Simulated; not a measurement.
# Ba8F15, PBEsol: a self-consistent calculation at fixed positions

Program: an electronic-structure code (development build), plane waves with its own PAW datasets. The cell is a crystal's, with a point defect. It was generated, and needn't be a real material.

## Input

Lengths are in Å, energies in eV and positions fractional. Keys for the starting density, mixing and convergence are left out.

```yaml
crystal:
  lattice:
    - [0.0, 6.19352644, 6.19352644]
    - [6.19352644, 0.0, 6.19352644]
    - [6.19352644, 6.19352644, 0.0]
  atoms:
    - { symbol: Ba, position: [0.004307237, 0.004307237, 0.004307237], spin: 0.25 }
    - { symbol: Ba, position: [0.004307237, 0.004307237, 0.487078289], spin: 0.25 }
    - { symbol: Ba, position: [0.004307237, 0.487078289, 0.004307237], spin: 0.25 }
    - { symbol: Ba, position: [0.0, 0.5, 0.5] }
    - { symbol: Ba, position: [0.487078289, 0.004307237, 0.004307237], spin: 0.25 }
    - { symbol: Ba, position: [0.5, 0.0, 0.5] }
    - { symbol: Ba, position: [0.5, 0.5, 0.0] }
    - { symbol: Ba, position: [0.5, 0.5, 0.5] }
    - { symbol: F, position: [0.125, 0.125, 0.125] }
    - { symbol: F, position: [0.125, 0.125, 0.625] }
    - { symbol: F, position: [0.125, 0.625, 0.125] }
    - { symbol: F, position: [0.125, 0.625, 0.625] }
    - { symbol: F, position: [0.625, 0.125, 0.125] }
    - { symbol: F, position: [0.625, 0.125, 0.625] }
    - { symbol: F, position: [0.625, 0.625, 0.125] }
    - { symbol: F, position: [0.625, 0.625, 0.625] }
    - { symbol: F, position: [0.375, 0.375, 0.375] }
    - { symbol: F, position: [0.375, 0.375, 0.875] }
    - { symbol: F, position: [0.375, 0.875, 0.375] }
    - { symbol: F, position: [0.375, 0.875, 0.875] }
    - { symbol: F, position: [0.875, 0.375, 0.375] }
    - { symbol: F, position: [0.875, 0.375, 0.875] }
    - { symbol: F, position: [0.875, 0.875, 0.375] }
kpoints:
  mp_grid: { grid: [3, 3, 3], shift: [0.0, 0.0, 0.0] }
magnetization:
  spin_polarized: true
scf:
  occupations: { method: fermi_dirac, width: 0.0236 }
hamiltonian:
  pseudopotentials: { kind: paw }
  xc: pbesol
basis:
  ecutwfc: 420
```

## Result

- Free energy: -58952.7614 eV per cell, -2563.1635 eV per atom (its zero depends on the PAW datasets)
- Energy extrapolated to zero smearing: -58952.7614 eV per cell
- Valence electrons: 185
- k-points at the start of the run: 4
- Spin: collinear
- Total spin moment of the cell: about -1.0 μB

Electrons near each atom are the smooth valence density's integral over a sphere (radii in Å: Ba 1.40, F 0.96). The spheres may overlap, only waves up to 11 Å⁻¹ are summed, and the values aren't ionic charges. The spin moments are the program's own, from other spheres that don't overlap.

| Atom | Electrons | Spin moment, μB |
|---|---|---|
| Ba 1 | 7.37 | -0.02 |
| Ba 2 | 7.37 | -0.02 |
| Ba 3 | 7.37 | -0.02 |
| Ba 4 | 7.36 | 0.00 |
| Ba 5 | 7.37 | -0.02 |
| Ba 6 | 7.36 | 0.00 |
| Ba 7 | 7.36 | 0.00 |
| Ba 8 | 7.36 | 0.00 |
| F 9 | 6.71 | -0.02 |
| F 10 | 6.68 | -0.01 |
| F 11 | 6.68 | -0.01 |
| F 12 | 6.68 | -0.01 |
| F 13 | 6.68 | -0.01 |
| F 14 | 6.68 | -0.01 |
| F 15 | 6.68 | -0.01 |
| F 16 | 6.69 | 0.00 |
| F 17 | 6.69 | 0.00 |
| F 18 | 6.69 | 0.00 |
| F 19 | 6.69 | 0.00 |
| F 20 | 6.69 | 0.00 |
| F 21 | 6.69 | 0.00 |
| F 22 | 6.69 | 0.00 |
| F 23 | 6.69 | 0.00 |

Long-wave Fourier components of the smooth valence density, as its integral over the cell times exp(-iG·r), in electrons:

| h k l | d, Å | Re | Im |
|---|---|---|---|
| 0 1 0 | 7.152 | -4.75 | -5.98 |
| 1 0 0 | 7.152 | -4.75 | -5.98 |
| 0 0 1 | 7.152 | -4.75 | -5.98 |
| 1 1 1 | 7.152 | 4.75 | -5.98 |
| 0 1 1 | 6.194 | 0.00 | -8.16 |
| 1 0 1 | 6.194 | 0.00 | -8.16 |
| 1 1 0 | 6.194 | 0.00 | -8.16 |
| 0 1 -1 | 4.380 | -6.19 | 0.00 |
| 1 0 -1 | 4.380 | -6.19 | 0.00 |
| 1 1 2 | 4.380 | 6.19 | 0.00 |
| 1 2 1 | 4.380 | 6.19 | 0.00 |
| 1 -1 0 | 4.380 | -6.19 | 0.00 |
| 2 1 1 | 4.380 | 6.19 | 0.00 |
| 0 2 1 | 3.735 | 4.15 | -4.51 |

This state isn't known to be the ground state.
